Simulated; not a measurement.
# Tb4Cu2, revPBE: a self-consistent calculation at fixed positions

Program: an electronic-structure code (development build), plane waves with its own PAW datasets. The cell is a known structure type with other elements put in, at an estimated volume. It was generated, and needn't be a real material.

## Input

Lengths are in Å, energies in eV and positions fractional. Keys for the starting density, mixing and convergence are left out.

```yaml
crystal:
  lattice:
    - [0.0, 0.0, 5.66628829]
    - [3.56773486, -3.56773486, 2.83314415]
    - [3.56773486, 3.56773486, -2.83314415]
  atoms:
    - { symbol: Tb, position: [0.6609, 0.5, 0.8218], spin: 6, spin_axis: [0.61656, 0.61656, -0.48961] }
    - { symbol: Tb, position: [0.1609, 0.1782, 0.5], spin: -6, spin_axis: [0.61656, 0.61656, -0.48961] }
    - { symbol: Tb, position: [0.3391, 0.5, 0.1782], spin: 6, spin_axis: [0.61656, 0.61656, -0.48961] }
    - { symbol: Tb, position: [0.8391, 0.8218, 0.5], spin: -6, spin_axis: [0.61656, 0.61656, -0.48961] }
    - { symbol: Cu, position: [0.25, 0.0, 0.0], spin: 1, spin_axis: [0.61656, 0.61656, -0.48961] }
    - { symbol: Cu, position: [0.75, 0.0, 0.0], spin: -1, spin_axis: [0.61656, 0.61656, -0.48961] }
kpoints:
  mp_grid: { grid: [4, 4, 4], shift: [0.0, 0.5, 0.5] }
magnetization:
  noncollinear: true
  spin_orbit: false
scf:
  occupations: { method: fermi_dirac, width: 0.0993 }
hamiltonian:
  pseudopotentials: { kind: paw }
  xc: revpbe
basis:
  ecutwfc: 420
```

## Result

- Free energy: -53064.9447 eV per cell, -8844.1575 eV per atom (its zero depends on the PAW datasets)
- Energy extrapolated to zero smearing: -53064.5517 eV per cell
- Valence electrons: 114
- k-points at the start of the run: 64 (the crystal's symmetry wasn't imposed)
- Spin: spinor wavefunctions
- Total spin moment of the cell: about (0.0, 0.0, 0.0) μB

Electrons near each atom are the smooth valence density's integral over a sphere (radii in Å: Tb 1.40, Cu 1.40). The spheres may overlap, only waves up to 11 Å⁻¹ are summed, and the values aren't ionic charges. The spin moments are the program's own, under a smooth weight round each atom that overlaps its neighbours', so an atom can show some of a neighbour's spin and they needn't add up to the total.

| Atom | Electrons | Spin moment (x, y, z), μB |
|---|---|---|
| Tb 1 | 16.80 | 3.51, 3.51, -2.79 |
| Tb 2 | 16.80 | -3.52, -3.52, 2.79 |
| Tb 3 | 16.80 | 3.51, 3.51, -2.79 |
| Tb 4 | 16.80 | -3.52, -3.52, 2.79 |
| Cu 5 | 18.48 | 0.00, 0.00, 0.00 |
| Cu 6 | 18.48 | 0.00, 0.00, 0.00 |

Long-wave Fourier components of the smooth valence density, as its integral over the cell times exp(-iG·r), in electrons:

| h k l | d, Å | Re | Im |
|---|---|---|---|
| 0 1 0 | 5.045 | 16.8 | 0.00 |
| 0 0 1 | 5.045 | 16.8 | 0.00 |
| 0 1 1 | 3.568 | 8.63 | 0.00 |
| 0 1 -1 | 3.568 | 8.63 | 0.00 |
| 2 1 -1 | 2.833 | 15.6 | 0.00 |
| 1 2 -1 | 2.780 | 33.0 | 0.00 |
| 1 1 -2 | 2.780 | -33.0 | 0.00 |
| 1 2 0 | 2.780 | -33.0 | 0.00 |
| 1 0 -2 | 2.780 | 33.0 | 0.00 |
| 1 1 1 | 2.780 | 33.0 | 0.00 |
| 1 -1 -1 | 2.780 | -33.0 | 0.00 |
| 1 -1 0 | 2.780 | 33.0 | 0.00 |
| 1 0 1 | 2.780 | -33.0 | 0.00 |
| 0 2 0 | 2.523 | 34.1 | 0.00 |

This state isn't known to be the ground state. An open f shell has many self-consistent states, and a run often ends in a higher one.
